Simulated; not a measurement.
# Cl8Li6Co, a composed functional: a self-consistent calculation at fixed positions

Program: an electronic-structure code (development build), plane waves with its own PAW datasets. The cell is disordered. It was generated, and needn't be a real material.

## Input

Lengths are in Å, energies in eV and positions fractional. Keys for the starting density, mixing and convergence are left out.

```yaml
crystal:
  lattice:
    - [6.313489, -1.326581, 0.20453]
    - [-0.338001, 6.913396, -0.447117]
    - [0.77854, -1.110159, 6.448895]
  atoms:
    - { symbol: Cl, position: [0.290851, 0.404402, 0.895766] }
    - { symbol: Cl, position: [0.047746, 0.782674, 0.67844] }
    - { symbol: Cl, position: [0.980936, 0.300733, 0.21337] }
    - { symbol: Cl, position: [0.359073, 0.617746, 0.623903] }
    - { symbol: Cl, position: [0.624455, 0.925963, 0.534853] }
    - { symbol: Cl, position: [0.906446, 0.08932, 0.862164] }
    - { symbol: Cl, position: [0.64354, 0.327775, 0.946351] }
    - { symbol: Cl, position: [0.65702, 0.747895, 0.849222] }
    - { symbol: Li, position: [0.276923, 0.042009, 0.980926] }
    - { symbol: Li, position: [0.748475, 0.570311, 0.429922] }
    - { symbol: Li, position: [0.485683, 0.168061, 0.353237] }
    - { symbol: Li, position: [0.966683, 0.371381, 0.630829] }
    - { symbol: Li, position: [0.382349, 0.730098, 0.205388] }
    - { symbol: Li, position: [0.983166, 0.638807, 0.033204] }
    - { symbol: Co, position: [0.039553, 0.976652, 0.376479] }
kpoints:
  mp_grid: { grid: [3, 3, 3], shift: [0.0, 0.5, 0.5] }
magnetization:
  spin_polarized: false
scf:
  occupations: { method: gaussian, width: 0.099 }
  lower_state_search: "off"
hamiltonian:
  pseudopotentials: { kind: paw }
  xc: { exchange: { b88: 0.87, rpbe: 0.13 }, correlation: lda }
basis:
  ecutwfc: 420
```

## Result

- Free energy: -15222.7992 eV per cell, -1014.8533 eV per atom (its zero depends on the PAW datasets)
- Energy extrapolated to zero smearing: -15222.7598 eV per cell
- Valence electrons: 91
- k-points at the start of the run: 14
- Spin: not polarised

Electrons near each atom are the smooth valence density's integral over a sphere (radii in Å: Cl 1.28, Li 1.40, Co 1.39). The spheres may overlap, only waves up to 11 Å⁻¹ are summed, and the values aren't ionic charges.

| Atom | Electrons |
|---|---|
| Cl 1 | 6.30 |
| Cl 2 | 6.28 |
| Cl 3 | 6.26 |
| Cl 4 | 6.32 |
| Cl 5 | 6.27 |
| Cl 6 | 6.27 |
| Cl 7 | 6.25 |
| Cl 8 | 6.30 |
| Li 9 | 2.44 |
| Li 10 | 2.45 |
| Li 11 | 2.33 |
| Li 12 | 2.48 |
| Li 13 | 2.40 |
| Li 14 | 2.45 |
| Co 15 | 16.07 |

Long-wave Fourier components of the smooth valence density, as its integral over the cell times exp(-iG·r), in electrons:

| h k l | d, Å | Re | Im |
|---|---|---|---|
| 0 1 0 | 6.572 | 10.9 | 4.21 |
| 0 0 1 | 6.349 | -4.49 | 5.36 |
| 1 0 0 | 6.190 | 15.4 | 0.69 |
| 0 1 -1 | 5.106 | -6.16 | -2.66 |
| 1 -1 0 | 5.106 | 13.7 | 6.09 |
| 1 0 1 | 4.748 | -10.4 | -7.95 |
| 1 -1 1 | 4.612 | -11.1 | -0.55 |
| 1 0 -1 | 4.172 | -3.70 | 12.5 |
| 0 1 1 | 4.168 | -19.3 | -21.2 |
| 1 1 0 | 4.077 | 15.7 | -0.72 |
| 1 -1 -1 | 3.550 | 3.22 | 2.03 |
| 1 1 -1 | 3.494 | 3.25 | 4.80 |
| 1 1 1 | 3.371 | -14.3 | -4.41 |
| 0 2 0 | 3.286 | 5.17 | 5.98 |

This state isn't known to be the ground state.
